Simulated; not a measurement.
# Tb4Ir4Si4, PBEsol: a self-consistent calculation at fixed positions

Program: an electronic-structure code (development build), plane waves with its own PAW datasets. The cell is strained, with displaced atoms. It was generated, and needn't be a real material.

## Input

Lengths are in Å, energies in eV and positions fractional. Keys for the starting density, mixing and convergence are left out.

```yaml
crystal:
  lattice:
    - [6.501725, -0.09717, 0.024354]
    - [-0.059618, 4.270033, -0.013078]
    - [0.026358, -0.023069, 7.447162]
  atoms:
    - { symbol: Tb, position: [0.015411, 0.249956, 0.648088] }
    - { symbol: Tb, position: [0.486696, 0.687192, 0.178214] }
    - { symbol: Tb, position: [0.500939, 0.326192, 0.800054] }
    - { symbol: Tb, position: [0.978128, 0.7304, 0.28004] }
    - { symbol: Ir, position: [0.160921, 0.25204, 0.102163] }
    - { symbol: Ir, position: [0.286786, 0.69164, 0.588437] }
    - { symbol: Ir, position: [0.636291, 0.24573, 0.441555] }
    - { symbol: Ir, position: [0.862116, 0.779849, 0.919853] }
    - { symbol: Si, position: [0.283459, 0.182835, 0.361943] }
    - { symbol: Si, position: [0.2152, 0.649796, 0.853849] }
    - { symbol: Si, position: [0.751081, 0.223841, 0.156331] }
    - { symbol: Si, position: [0.768517, 0.680137, 0.670298] }
kpoints:
  mp_grid: { grid: [3, 4, 3], shift: [0.0, 0.5, 0.0] }
magnetization:
  spin_polarized: false
scf:
  occupations: { method: fermi_dirac }
  lower_state_search: "off"
hamiltonian:
  pseudopotentials: { kind: paw }
  xc: pbesol
basis:
  ecutwfc: 420
```

## Result

- Free energy: -89014.5651 eV per cell, -7417.8804 eV per atom (its zero depends on the PAW datasets)
- Energy extrapolated to zero smearing: -89013.1271 eV per cell
- Valence electrons: 160
- k-points at the start of the run: 18
- Spin: not polarised

Electrons near each atom are the smooth valence density's integral over a sphere (radii in Å: Tb 1.40, Ir 1.40, Si 1.40). The spheres may overlap, only waves up to 11 Å⁻¹ are summed, and the values aren't ionic charges.

| Atom | Electrons |
|---|---|
| Tb 1 | 17.35 |
| Tb 2 | 17.14 |
| Tb 3 | 17.33 |
| Tb 4 | 17.20 |
| Ir 5 | 16.29 |
| Ir 6 | 16.39 |
| Ir 7 | 16.19 |
| Ir 8 | 16.37 |
| Si 9 | 4.21 |
| Si 10 | 4.59 |
| Si 11 | 3.80 |
| Si 12 | 4.46 |

Long-wave Fourier components of the smooth valence density, as the integral over the cell of the density times exp(-iG·r), in electrons:

| h k l | d, Å | Re | Im |
|---|---|---|---|
| 0 0 1 | 7.447 | -2.22 | -1.14 |
| 1 0 0 | 6.500 | 4.67 | -5.07 |
| 1 0 1 | 4.914 | 2.60 | 0.88 |
| 1 0 -1 | 4.880 | 1.07 | 2.68 |
| 0 1 0 | 4.269 | -17.2 | -1.09 |
| 0 0 2 | 3.724 | -14.5 | -14.4 |
| 0 1 -1 | 3.713 | -17.6 | 13.1 |
| 0 1 1 | 3.694 | 18.9 | 6.60 |
| 1 -1 0 | 3.616 | 12.5 | -0.45 |
| 1 1 0 | 3.522 | 9.84 | 12.5 |
| 1 -1 1 | 3.265 | 29.9 | -0.34 |
| 2 0 0 | 3.250 | 25.8 | -1.75 |
| 1 -1 -1 | 3.241 | 31.5 | -1.18 |
| 1 0 2 | 3.241 | -26.7 | -5.23 |

This state isn't known to be the ground state. Spin polarisation was switched off, and a magnetic state may lie much lower.
